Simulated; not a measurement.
# Cd4O8H8, r2SCAN: a self-consistent calculation at fixed positions

Program: an electronic-structure code (development build), plane waves with its own PAW datasets. The cell is a crystal's, with a point defect. It was generated, and needn't be a real material.

## Input

Lengths are in Å, energies in eV and positions fractional. Keys for the starting density, mixing and convergence are left out.

```yaml
crystal:
  lattice:
    - [2.675283, -5.17345, 1.624197]
    - [5.718399, 0.114221, -0.117362]
    - [-0.323351, -0.064157, 6.549705]
  atoms:
    - { symbol: Cd, position: [0.693741, 0.147607, 0.575274] }
    - { symbol: Cd, position: [0.700747, 0.151648, 0.07866] }
    - { symbol: Cd, position: [0.297776, 0.852983, 0.930862] }
    - { symbol: Cd, position: [0.313194, 0.845047, 0.421407] }
    - { symbol: O, position: [0.325242, 0.351362, 0.914901] }
    - { symbol: H, position: [0.327034, 0.35202, 0.415265] }
    - { symbol: H, position: [0.670629, 0.683068, 0.586764] }
    - { symbol: H, position: [0.679785, 0.678162, 0.078472] }
    - { symbol: H, position: [0.997075, 0.506009, 0.422073] }
    - { symbol: H, position: [0.00184, 0.49653, 0.915784] }
    - { symbol: H, position: [0.99477, 0.115481, 0.237275] }
    - { symbol: O, position: [0.999539, 0.125153, 0.748999] }
    - { symbol: O, position: [0.44257, 0.155931, 0.889513] }
    - { symbol: O, position: [0.438066, 0.156797, 0.383575] }
    - { symbol: O, position: [0.558227, 0.603531, 0.610279] }
    - { symbol: O, position: [0.558335, 0.604636, 0.111609] }
    - { symbol: H, position: [0.997579, 0.667262, 0.125178] }
    - { symbol: H, position: [0.996466, 0.666245, 0.627327] }
    - { symbol: O, position: [0.996894, 0.686691, 0.47837] }
    - { symbol: O, position: [0.99979, 0.686347, 0.972395] }
kpoints:
  mp_grid: { grid: [4, 4, 3], shift: [0.5, 0.0, 0.5] }
magnetization:
  spin_polarized: false
scf:
  occupations: { method: gaussian, width: 0.0863 }
  lower_state_search: "off"
hamiltonian:
  pseudopotentials: { kind: paw }
  xc: r2scan
basis:
  ecutwfc: 500
```

## Result

- Free energy: -37734.5381 eV per cell, -1886.7269 eV per atom (its zero depends on the PAW datasets)
- Energy extrapolated to zero smearing: -37734.5326 eV per cell
- Valence electrons: 136
- k-points at the start of the run: 24
- Spin: not polarised

Electrons near each atom are the smooth valence density's integral over a sphere (radii in Å: Cd 1.40, O 0.95, H 0.66). The spheres may overlap, only waves up to 11 Å⁻¹ are summed, and the values aren't ionic charges.

| Atom | Electrons |
|---|---|
| Cd 1 | 18.71 |
| Cd 2 | 18.74 |
| Cd 3 | 18.74 |
| Cd 4 | 18.76 |
| O 5 | 7.02 |
| H 6 | 0.98 |
| H 7 | 1.12 |
| H 8 | 1.05 |
| H 9 | 0.81 |
| H 10 | 0.73 |
| H 11 | 0.60 |
| O 12 | 5.53 |
| O 13 | 7.00 |
| O 14 | 5.84 |
| O 15 | 5.87 |
| O 16 | 5.86 |
| H 17 | 0.95 |
| H 18 | 0.98 |
| O 19 | 5.93 |
| O 20 | 5.91 |

Long-wave Fourier components of the smooth valence density, as its integral over the cell times exp(-iG·r), in electrons:

| h k l | d, Å | Re | Im |
|---|---|---|---|
| 0 0 1 | 6.211 | 4.58 | 6.07 |
| 1 0 0 | 5.211 | -26.4 | -3.77 |
| 0 1 0 | 5.086 | 31.2 | 0.92 |
| 1 1 0 | 4.923 | 29.9 | 7.42 |
| 1 0 1 | 4.803 | 1.90 | 0.36 |
| 0 1 -1 | 4.393 | -7.06 | -4.56 |
| 1 1 1 | 4.064 | 0.04 | 4.28 |
| 1 1 -1 | 3.681 | -0.27 | 1.44 |
| 0 1 1 | 3.596 | 3.14 | -1.77 |
| 1 0 -1 | 3.489 | -1.50 | -8.27 |
| 1 0 2 | 3.135 | 42.7 | -1.40 |
| 1 -1 1 | 3.109 | 0.90 | 4.86 |
| 0 0 2 | 3.106 | 41.9 | 5.05 |
| 1 -1 0 | 3.019 | -40.3 | -9.79 |

This state isn't known to be the ground state.
